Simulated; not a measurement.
# Lu4I4O4, r2SCAN: a self-consistent calculation at fixed positions

Program: an electronic-structure code (development build), plane waves with its own PAW datasets. The cell is strained, with displaced atoms. It was generated, and needn't be a real material.

## Input

Lengths are in Å, energies in eV and positions fractional. Keys for the starting density, mixing and convergence are left out.

```yaml
crystal:
  lattice:
    - [7.857564, -0.080698, -0.027684]
    - [-0.040349, 3.903667, -0.003774]
    - [-0.032965, -0.008987, 9.038086]
  atoms:
    - { symbol: Lu, position: [0.372464, 0.750781, 0.378357] }
    - { symbol: Lu, position: [0.870843, 0.755637, 0.383371] }
    - { symbol: Lu, position: [0.136775, 0.257082, 0.610277] }
    - { symbol: Lu, position: [0.630968, 0.24098, 0.617679] }
    - { symbol: I, position: [0.127211, 0.241737, 0.173561] }
    - { symbol: I, position: [0.614826, 0.263637, 0.181881] }
    - { symbol: I, position: [0.383579, 0.759982, 0.819961] }
    - { symbol: I, position: [0.87865, 0.756731, 0.833369] }
    - { symbol: O, position: [0.371948, 0.246497, 0.500168] }
    - { symbol: O, position: [0.877147, 0.24977, 0.502047] }
    - { symbol: O, position: [0.118953, 0.743602, 0.509642] }
    - { symbol: O, position: [0.629388, 0.745704, 0.487705] }
kpoints:
  mp_grid: { grid: [3, 5, 2], shift: [0.5, 0.0, 0.0] }
magnetization:
  spin_polarized: false
scf:
  occupations: { method: fermi_dirac }
  lower_state_search: "off"
hamiltonian:
  pseudopotentials: { kind: paw }
  xc: r2scan
basis:
  ecutwfc: 500
```

## Result

- Free energy: -91385.4083 eV per cell, -7615.4507 eV per atom (its zero depends on the PAW datasets)
- Energy extrapolated to zero smearing: -91385.4083 eV per cell
- Valence electrons: 192
- k-points at the start of the run: 16
- Spin: not polarised

Electrons near each atom are the smooth valence density's integral over a sphere (radii in Å: Lu 1.40, I 1.40, O 0.95). The spheres may overlap, only waves up to 11 Å⁻¹ are summed, and the values aren't ionic charges.

| Atom | Electrons |
|---|---|
| Lu 1 | 22.87 |
| Lu 2 | 22.98 |
| Lu 3 | 23.07 |
| Lu 4 | 22.86 |
| I 5 | 15.15 |
| I 6 | 15.17 |
| I 7 | 15.16 |
| I 8 | 15.13 |
| O 9 | 5.81 |
| O 10 | 5.80 |
| O 11 | 5.81 |
| O 12 | 5.80 |

Long-wave Fourier components of the smooth valence density, as its integral over the cell times exp(-iG·r), in electrons:

| h k l | d, Å | Re | Im |
|---|---|---|---|
| 0 0 1 | 9.038 | -64.9 | -1.53 |
| 1 0 0 | 7.856 | -1.53 | -0.77 |
| 1 0 -1 | 5.950 | 0.58 | -0.04 |
| 1 0 1 | 5.908 | -0.22 | 0.85 |
| 0 0 2 | 4.519 | -0.92 | 1.19 |
| 1 0 -2 | 3.929 | 8.36 | 0.35 |
| 2 0 0 | 3.928 | -2.82 | 0.27 |
| 1 0 2 | 3.905 | 1.43 | 0.30 |
| 0 1 0 | 3.903 | 1.68 | 0.06 |
| 2 0 -1 | 3.612 | -2.71 | 2.25 |
| 2 0 1 | 3.593 | 13.9 | 0.11 |
| 0 1 -1 | 3.586 | -8.78 | 0.25 |
| 0 1 1 | 3.580 | 8.65 | 2.54 |
| 1 -1 0 | 3.525 | 1.86 | -0.28 |

This state isn't known to be the ground state.
